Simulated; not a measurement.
# Ge2HgAu4, a composed functional: a self-consistent calculation at fixed positions

Program: an electronic-structure code (development build), plane waves with its own PAW datasets. The cell is a known structure type with other elements put in, at an estimated volume, with no exact symmetry. It was generated, and needn't be a real material.

## Input

Lengths are in Å, energies in eV and positions fractional. Keys for the starting density, mixing and convergence are left out.

```yaml
crystal:
  lattice:
    - [0.07737108, 5.38481467, 0.12432752]
    - [5.63122153, 0.07737108, -0.08549521]
    - [2.93977849, 2.60678539, -5.49796037]
  atoms:
    - { symbol: Ge, position: [0.740748, 0.244468, 0.507964] }
    - { symbol: Hg, position: [0.000694, 0.023187, 0.996304] }
    - { symbol: Au, position: [0.373931, 0.425942, 0.723978] }
    - { symbol: Au, position: [0.598631, 0.103155, 0.25632] }
    - { symbol: Au, position: [0.914185, 0.862904, 0.7384] }
    - { symbol: Au, position: [0.119512, 0.631794, 0.270757] }
    - { symbol: Ge, position: [0.510954, 0.49706, 0.00712] }
kpoints:
  mp_grid: { grid: [4, 4, 3], shift: [0.0, 0.0, 0.5] }
magnetization:
  spin_polarized: false
scf:
  occupations: { method: fermi_dirac, width: 0.0301 }
  lower_state_search: "off"
hamiltonian:
  pseudopotentials: { kind: paw }
  xc:
    exchange: { pbe: { weight: 1.0, kappa: 0.805, mu: 0.273 } }
    correlation: { pbe: { weight: 1.0, beta: 0.0725 } }
basis:
  ecutwfc: 420
```

## Result

- Free energy: -75446.1873 eV per cell, -10778.0268 eV per atom (its zero depends on the PAW datasets)
- Energy extrapolated to zero smearing: -75446.1818 eV per cell
- Valence electrons: 124
- k-points at the start of the run: 26
- Spin: not polarised

Electrons near each atom are the smooth valence density's integral over a sphere (radii in Å: Ge 1.40, Hg 1.40, Au 1.40). The spheres may overlap, only waves up to 11 Å⁻¹ are summed, and the values aren't ionic charges.

| Atom | Electrons |
|---|---|
| Ge 1 | 13.04 |
| Hg 2 | 19.08 |
| Au 3 | 17.94 |
| Au 4 | 18.07 |
| Au 5 | 17.96 |
| Au 6 | 17.96 |
| Ge 7 | 13.19 |

Long-wave Fourier components of the smooth valence density, as its integral over the cell times exp(-iG·r), in electrons:

| h k l | d, Å | Re | Im |
|---|---|---|---|
| 0 0 1 | 5.511 | 10.6 | 0.37 |
| 0 1 1 | 5.077 | 4.28 | 3.72 |
| 0 1 0 | 4.949 | 2.97 | -7.53 |
| 1 0 0 | 4.925 | 5.16 | 7.87 |
| 1 0 1 | 4.748 | 5.99 | -4.01 |
| 1 1 1 | 3.946 | 14.5 | 1.82 |
| 1 -1 0 | 3.833 | 13.2 | -0.55 |
| 1 -1 -1 | 3.230 | 33.7 | -46.5 |
| 1 1 0 | 3.227 | 35.3 | 46.9 |
| 1 1 2 | 3.191 | 32.1 | -51.3 |
| 0 1 2 | 3.122 | 1.02 | -14.6 |
| 1 0 -1 | 3.101 | 2.87 | -11.0 |
| 1 -1 1 | 3.069 | 29.9 | 46.5 |
| 0 1 -1 | 3.033 | 6.03 | 10.4 |

This state isn't known to be the ground state.
